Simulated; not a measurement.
# MgCl2, r2SCAN: a self-consistent calculation at fixed positions

Program: an electronic-structure code (development build), plane waves with its own PAW datasets. The cell is a known structure type with other elements put in, at an estimated volume. It was generated, and needn't be a real material.

## Input

Lengths are in Å, energies in eV and positions fractional. Keys for the starting density, mixing and convergence are left out.

```yaml
crystal:
  lattice:
    - [3.695043, 0.0, 0.0]
    - [-1.847521, 3.200004, 0.0]
    - [0.0, 0.0, 6.07112]
  atoms:
    - { symbol: Mg, position: [0.0, 0.0, 0.0] }
    - { symbol: Cl, position: [0.33333, 0.66667, 0.25] }
    - { symbol: Cl, position: [0.66667, 0.33333, 0.75] }
kpoints:
  mp_grid: { grid: [6, 6, 3], shift: [0.0, 0.0, 0.0] }
magnetization:
  spin_polarized: false
scf:
  occupations: { method: fermi_dirac }
  lower_state_search: "off"
hamiltonian:
  pseudopotentials: { kind: paw }
  xc: r2scan
basis:
  ecutwfc: 500
```

## Result

- Free energy: -4099.7311 eV per cell, -1366.5770 eV per atom (its zero depends on the PAW datasets)
- Energy extrapolated to zero smearing: -4099.7311 eV per cell
- Valence electrons: 24
- k-points at the start of the run: 17
- Spin: not polarised

Electrons near each atom are the smooth valence density's integral over a sphere (radii in Å: Mg 1.40, Cl 1.28). The spheres may overlap, only waves up to 11 Å⁻¹ are summed, and the values aren't ionic charges.

| Atom | Electrons |
|---|---|
| Mg 1 | 8.78 |
| Cl 2 | 6.24 |
| Cl 3 | 6.24 |

Long-wave Fourier components of the smooth valence density, as its integral over the cell times exp(-iG·r), in electrons:

| h k l | d, Å | Re | Im |
|---|---|---|---|
| 0 0 1 | 6.071 | 8.73 | 0.00 |
| 1 0 0 | 3.200 | 3.35 | 0.00 |
| 1 -1 0 | 3.200 | 3.35 | 0.00 |
| 0 1 0 | 3.200 | 3.35 | 0.00 |
| 0 0 2 | 3.036 | -0.08 | 0.00 |
| 1 0 1 | 2.831 | 1.22 | 0.00 |
| 1 0 -1 | 2.831 | 12.4 | 0.00 |
| 1 -1 1 | 2.831 | 12.4 | 0.00 |
| 1 -1 -1 | 2.831 | 1.22 | 0.00 |
| 0 1 1 | 2.831 | 12.4 | 0.00 |
| 0 1 -1 | 2.831 | 1.22 | 0.00 |
| 0 1 2 | 2.202 | 8.11 | 0.00 |
| 0 1 -2 | 2.202 | 7.83 | 0.00 |
| 1 0 2 | 2.202 | 7.83 | 0.00 |

This state isn't known to be the ground state.
